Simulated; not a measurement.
# O6Ti2Hg2, r2SCAN: a self-consistent calculation at fixed positions

Program: an electronic-structure code (development build), plane waves with its own PAW datasets. The cell is a slab in vacuum. It was generated, and needn't be a real material.

## Input

Lengths are in Å, energies in eV and positions fractional. Keys for the starting density, mixing and convergence are left out.

```yaml
crystal:
  lattice:
    - [5.368251, 0.0, 0.0]
    - [2.45614, 4.778102, 0.0]
    - [0.0, 0.0, 16.97218]
  atoms:
    - { symbol: O, position: [0.508133, 0.489605, 0.205338] }
    - { symbol: O, position: [0.073259, 0.667804, 0.095326] }
    - { symbol: O, position: [0.054594, 0.434588, 0.251733] }
    - { symbol: O, position: [0.604897, 0.954004, 0.229173] }
    - { symbol: O, position: [0.098761, 0.085439, 0.106729] }
    - { symbol: O, position: [0.59489, 0.171002, 0.064219] }
    - { symbol: Ti, position: [0.995488, 0.966534, 0.022768], spin: 1.0 }
    - { symbol: Ti, position: [0.317058, 0.289293, 0.152388], spin: 1.0 }
    - { symbol: Hg, position: [0.653242, 0.622497, 0.076122] }
    - { symbol: Hg, position: [0.949403, 0.972563, 0.223069] }
kpoints:
  mp_grid: { grid: [4, 4, 1], shift: [0.0, 0.0, 0.0] }
magnetization:
  spin_polarized: true
scf:
  occupations: { method: fermi_dirac }
hamiltonian:
  pseudopotentials: { kind: paw }
  xc: r2scan
basis:
  ecutwfc: 500
```

## Result

- Free energy: -36069.3766 eV per cell, -3606.9377 eV per atom (its zero depends on the PAW datasets)
- Energy extrapolated to zero smearing: -36069.3271 eV per cell
- Valence electrons: 100
- k-points at the start of the run: 10
- Spin: collinear
- Total spin moment of the cell: about -1.8 μB

Electrons near each atom are the smooth valence density's integral over a sphere (radii in Å: O 0.95, Ti 1.40, Hg 1.40). The spheres may overlap, only waves up to 11 Å⁻¹ are summed, and the values aren't ionic charges. The spin moments are the program's own, from other spheres that don't overlap.

| Atom | Electrons | Spin moment, μB |
|---|---|---|
| O 1 | 5.44 | -0.47 |
| O 2 | 5.65 | -0.06 |
| O 3 | 5.33 | -0.85 |
| O 4 | 5.56 | -0.28 |
| O 5 | 5.74 | -0.01 |
| O 6 | 5.61 | -0.07 |
| Ti 7 | 11.48 | 0.03 |
| Ti 8 | 11.14 | 0.12 |
| Hg 9 | 18.44 | -0.03 |
| Hg 10 | 18.62 | -0.02 |

Long-wave Fourier components of the smooth valence density, as its integral over the cell times exp(-iG·r), in electrons:

| h k l | d, Å | Re | Im |
|---|---|---|---|
| 0 0 1 | 16.972 | 56.4 | -66.9 |
| 0 0 2 | 8.486 | -8.94 | -54.8 |
| 0 0 3 | 5.657 | -14.1 | -10.4 |
| 0 1 0 | 4.778 | 10.2 | 3.31 |
| 1 0 0 | 4.774 | 11.3 | 9.64 |
| 0 1 1 | 4.599 | 1.88 | -2.41 |
| 0 1 -1 | 4.599 | 3.85 | 11.8 |
| 1 0 1 | 4.596 | 6.13 | -1.34 |
| 1 0 -1 | 4.596 | -1.68 | 15.2 |
| 1 1 0 | 4.584 | 10.5 | 6.98 |
| 1 1 1 | 4.425 | 16.1 | -5.84 |
| 1 1 -1 | 4.425 | -1.29 | 2.81 |
| 0 0 4 | 4.243 | 10.8 | -8.62 |
| 0 1 2 | 4.163 | -4.87 | 8.13 |

This state isn't known to be the ground state.
